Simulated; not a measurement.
# Mg7F16, r2SCAN: a self-consistent calculation at fixed positions

Program: an electronic-structure code (development build), plane waves with its own PAW datasets. The cell is a crystal's, with a point defect. It was generated, and needn't be a real material.

## Input

Lengths are in Å, energies in eV and positions fractional. Keys for the starting density, mixing and convergence are left out.

```yaml
crystal:
  lattice:
    - [4.62413517, 4.62413517, 0.0]
    - [-4.62413517, 4.62413517, 0.0]
    - [0.0, 0.0, 6.10385843]
  atoms:
    - { symbol: Mg, position: [0.0, 0.0, 0.5] }
    - { symbol: Mg, position: [0.5, 0.5, 0.0] }
    - { symbol: Mg, position: [0.5, 0.5, 0.5] }
    - { symbol: Mg, position: [0.5, 0.0, 0.25] }
    - { symbol: Mg, position: [0.5, 0.0, 0.75] }
    - { symbol: Mg, position: [0.0, 0.5, 0.25] }
    - { symbol: Mg, position: [0.0, 0.5, 0.75] }
    - { symbol: F, position: [0.304, 0.0, 0.0], spin: 0.1667 }
    - { symbol: F, position: [0.304, 0.0, 0.5] }
    - { symbol: F, position: [0.804, 0.5, 0.0] }
    - { symbol: F, position: [0.804, 0.5, 0.5] }
    - { symbol: F, position: [0.696, 0.0, 0.0], spin: 0.1667 }
    - { symbol: F, position: [0.696, 0.0, 0.5] }
    - { symbol: F, position: [0.196, 0.5, 0.0] }
    - { symbol: F, position: [0.196, 0.5, 0.5] }
    - { symbol: F, position: [0.5, 0.696, 0.25] }
    - { symbol: F, position: [0.5, 0.696, 0.75] }
    - { symbol: F, position: [0.0, 0.196, 0.25], spin: 0.1667 }
    - { symbol: F, position: [0.0, 0.196, 0.75], spin: 0.1667 }
    - { symbol: F, position: [0.5, 0.304, 0.25] }
    - { symbol: F, position: [0.5, 0.304, 0.75] }
    - { symbol: F, position: [0.0, 0.804, 0.25], spin: 0.1667 }
    - { symbol: F, position: [0.0, 0.804, 0.75], spin: 0.1667 }
kpoints:
  mp_grid: { grid: [3, 3, 3], shift: [0.0, 0.0, 0.0] }
magnetization:
  spin_polarized: true
scf:
  occupations: { method: gaussian, width: 0.0327 }
hamiltonian:
  pseudopotentials: { kind: paw }
  xc: r2scan
basis:
  ecutwfc: 500
total_charge: -1
```

## Result

- Free energy: -26470.8159 eV per cell, -1150.9050 eV per atom (its zero depends on the PAW datasets)
- Energy extrapolated to zero smearing: -26470.8134 eV per cell
- Valence electrons: 183
- k-points at the start of the run: 8
- Spin: collinear
- Total spin moment of the cell: about 1.0 μB

Electrons near each atom are the smooth valence density's integral over a sphere (radii in Å: Mg 1.40, F 0.96). The spheres may overlap, only waves up to 11 Å⁻¹ are summed, and the values aren't ionic charges. The spin moments are the program's own, from other spheres that don't overlap.

| Atom | Electrons | Spin moment, μB |
|---|---|---|
| Mg 1 | 9.85 | 0.00 |
| Mg 2 | 9.87 | 0.00 |
| Mg 3 | 9.87 | 0.00 |
| Mg 4 | 9.87 | 0.00 |
| Mg 5 | 9.87 | 0.00 |
| Mg 6 | 9.88 | 0.00 |
| Mg 7 | 9.88 | 0.00 |
| F 8 | 6.68 | 0.21 |
| F 9 | 6.81 | 0.00 |
| F 10 | 6.81 | 0.00 |
| F 11 | 6.81 | 0.01 |
| F 12 | 6.68 | 0.21 |
| F 13 | 6.81 | 0.00 |
| F 14 | 6.81 | 0.00 |
| F 15 | 6.81 | 0.01 |
| F 16 | 6.82 | 0.00 |
| F 17 | 6.82 | 0.00 |
| F 18 | 6.72 | 0.14 |
| F 19 | 6.72 | 0.14 |
| F 20 | 6.82 | 0.00 |
| F 21 | 6.82 | 0.00 |
| F 22 | 6.72 | 0.14 |
| F 23 | 6.72 | 0.14 |

Long-wave Fourier components of the smooth valence density, as its integral over the cell times exp(-iG·r), in electrons:

| h k l | d, Å | Re | Im |
|---|---|---|---|
| 0 1 0 | 6.540 | -8.76 | 0.00 |
| 1 0 0 | 6.540 | -8.64 | 0.00 |
| 0 0 1 | 6.104 | -8.67 | 0.00 |
| 1 1 0 | 4.624 | -8.14 | 0.00 |
| 1 -1 0 | 4.624 | -8.14 | 0.00 |
| 0 1 1 | 4.462 | -8.12 | 0.00 |
| 0 1 -1 | 4.462 | -8.12 | 0.00 |
| 1 0 1 | 4.462 | -8.06 | 0.00 |
| 1 0 -1 | 4.462 | -8.06 | 0.00 |
| 1 1 1 | 3.686 | -7.61 | 0.00 |
| 1 1 -1 | 3.686 | -7.61 | 0.00 |
| 1 -1 1 | 3.686 | -7.61 | 0.00 |
| 1 -1 -1 | 3.686 | -7.61 | 0.00 |
| 0 2 0 | 3.270 | 61.2 | 0.00 |

This state isn't known to be the ground state.
